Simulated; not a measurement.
# Tb3As3, r2SCAN +U: a self-consistent calculation at fixed positions

Program: an electronic-structure code (development build), plane waves with its own PAW datasets. The cell is a slab in vacuum. It was generated, and needn't be a real material.

## Input

Lengths are in Å, energies in eV and positions fractional. Keys for the starting density, mixing and convergence are left out.

```yaml
crystal:
  lattice:
    - [4.110295, 0.0, 0.0]
    - [0.163568, 5.866801, 0.0]
    - [0.0, 0.0, 15.99428]
  atoms:
    - { symbol: Tb, position: [0.25561, 0.233671, 0.067062], spin: 6.0 }
    - { symbol: Tb, position: [0.72389, 0.711534, 0.190999], spin: -6.0 }
    - { symbol: Tb, position: [0.256817, 0.272348, 0.32157], spin: 6.0 }
    - { symbol: As, position: [0.250159, 0.74373, 0.078367], spin: 0.0 }
    - { symbol: As, position: [0.759255, 0.226574, 0.189051], spin: 0.0 }
    - { symbol: As, position: [0.283689, 0.732587, 0.330619], spin: 0.0 }
kpoints:
  mp_grid: { grid: [5, 3, 1], shift: [0.0, 0.5, 0.0] }
magnetization:
  spin_polarized: true
scf:
  occupations: { method: fermi_dirac }
hamiltonian:
  pseudopotentials: { kind: paw }
  xc: r2scan
  hubbard:
    projectors: all-electron-ortho-atomic
    sites: [{ species: Tb, l: f, u: 6.26, j: 0.4 }]
basis:
  ecutwfc: 500
```

## Result

- Free energy: -44469.3564 eV per cell, -7411.5594 eV per atom (its zero depends on the PAW datasets)
- Energy extrapolated to zero smearing: -44469.3281 eV per cell
- Valence electrons: 102
- k-points at the start of the run: 8
- Spin: collinear
- Total spin moment of the cell: about 6.4 μB

Electrons near each atom are the smooth valence density's integral over a sphere (radii in Å: Tb 1.40, As 1.40). The spheres may overlap, only waves up to 11 Å⁻¹ are summed, and the values aren't ionic charges. The spin moments are the program's own, from other spheres that don't overlap.

| Atom | Electrons | Spin moment, μB |
|---|---|---|
| Tb 1 | 16.62 | 6.11 |
| Tb 2 | 16.73 | -6.04 |
| Tb 3 | 16.60 | 6.11 |
| As 4 | 14.22 | -0.02 |
| As 5 | 14.31 | -0.07 |
| As 6 | 14.07 | -0.05 |

Long-wave Fourier components of the smooth valence density, as its integral over the cell times exp(-iG·r), in electrons:

| h k l | d, Å | Re | Im |
|---|---|---|---|
| 0 0 1 | 15.994 | 27.0 | -75.2 |
| 0 0 2 | 7.997 | -22.0 | -20.8 |
| 0 1 0 | 5.867 | -4.57 | -2.00 |
| 0 1 1 | 5.508 | 1.62 | 3.11 |
| 0 1 -1 | 5.508 | 2.45 | -6.11 |
| 0 0 3 | 5.331 | 8.17 | -11.6 |
| 0 1 2 | 4.730 | 5.17 | -3.98 |
| 0 1 -2 | 4.730 | 2.97 | 0.91 |
| 1 0 0 | 4.109 | -5.25 | -25.9 |
| 0 0 4 | 3.999 | -12.9 | -23.3 |
| 1 0 1 | 3.979 | -9.68 | 2.34 |
| 1 0 -1 | 3.979 | 10.6 | -6.46 |
| 0 1 3 | 3.946 | -1.26 | -7.60 |
| 0 1 -3 | 3.946 | -1.64 | -3.39 |

This state isn't known to be the ground state. An open f shell has many self-consistent states, and a run often ends in a higher one.
